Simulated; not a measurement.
# Li4Sn2Zn, r2SCAN: a self-consistent calculation at fixed positions

Program: an electronic-structure code (development build), plane waves with its own PAW datasets. The cell is a crystal's, with a point defect. It was generated, and needn't be a real material.

## Input

Lengths are in Å, energies in eV and positions fractional. Keys for the starting density, mixing and convergence are left out.

```yaml
crystal:
  lattice:
    - [-3.353063, 0.014463, 3.377669]
    - [3.392753, 0.09801, 3.417358]
    - [0.083547, 6.739834, 0.112473]
  atoms:
    - { symbol: Li, position: [0.994743, 0.509692, 0.255277] }
    - { symbol: Li, position: [0.503421, 0.997738, 0.755558] }
    - { symbol: Li, position: [0.001049, 0.503734, 0.745798] }
    - { symbol: Li, position: [0.493048, 0.00323, 0.253567] }
    - { symbol: Sn, position: [0.008255, 0.995824, 0.9993] }
    - { symbol: Sn, position: [0.508346, 0.494766, 0.509138] }
    - { symbol: Zn, position: [0.008494, 0.999145, 0.498637] }
kpoints:
  mp_grid: { grid: [4, 4, 3], shift: [0.5, 0.5, 0.0] }
magnetization:
  spin_polarized: false
scf:
  occupations: { method: gaussian, width: 0.2791 }
  lower_state_search: "off"
hamiltonian:
  pseudopotentials: { kind: paw }
  xc: r2scan
basis:
  ecutwfc: 500
```

## Result

- Free energy: -16224.6063 eV per cell, -2317.8009 eV per atom (its zero depends on the PAW datasets)
- Energy extrapolated to zero smearing: -16224.5422 eV per cell
- Valence electrons: 52
- k-points at the start of the run: 24
- Spin: not polarised

Electrons near each atom are the smooth valence density's integral over a sphere (radii in Å: Li 1.40, Sn 1.40, Zn 1.40). The spheres may overlap, only waves up to 11 Å⁻¹ are summed, and the values aren't ionic charges.

| Atom | Electrons |
|---|---|
| Li 1 | 2.58 |
| Li 2 | 2.60 |
| Li 3 | 2.61 |
| Li 4 | 2.58 |
| Sn 5 | 12.19 |
| Sn 6 | 12.19 |
| Zn 7 | 10.95 |

Long-wave Fourier components of the smooth valence density, as its integral over the cell times exp(-iG·r), in electrons:

| h k l | d, Å | Re | Im |
|---|---|---|---|
| 0 0 1 | 6.736 | -11.1 | 0.67 |
| 0 1 0 | 4.812 | 10.2 | 0.17 |
| 1 0 0 | 4.759 | 10.1 | -0.53 |
| 0 1 1 | 3.994 | 10.6 | -0.09 |
| 1 0 1 | 3.898 | 9.94 | -1.13 |
| 1 0 -1 | 3.876 | 10.1 | 0.09 |
| 0 1 -1 | 3.842 | 10.2 | 1.13 |
| 1 1 0 | 3.396 | 19.2 | -0.76 |
| 1 -1 0 | 3.372 | 19.0 | -2.27 |
| 0 0 2 | 3.368 | 19.0 | -0.53 |
| 1 1 1 | 3.073 | -8.45 | 0.80 |
| 1 -1 -1 | 3.045 | -8.04 | 0.15 |
| 1 1 -1 | 2.993 | -8.18 | -0.07 |
| 1 -1 1 | 2.986 | -8.51 | 0.98 |

This state isn't known to be the ground state.
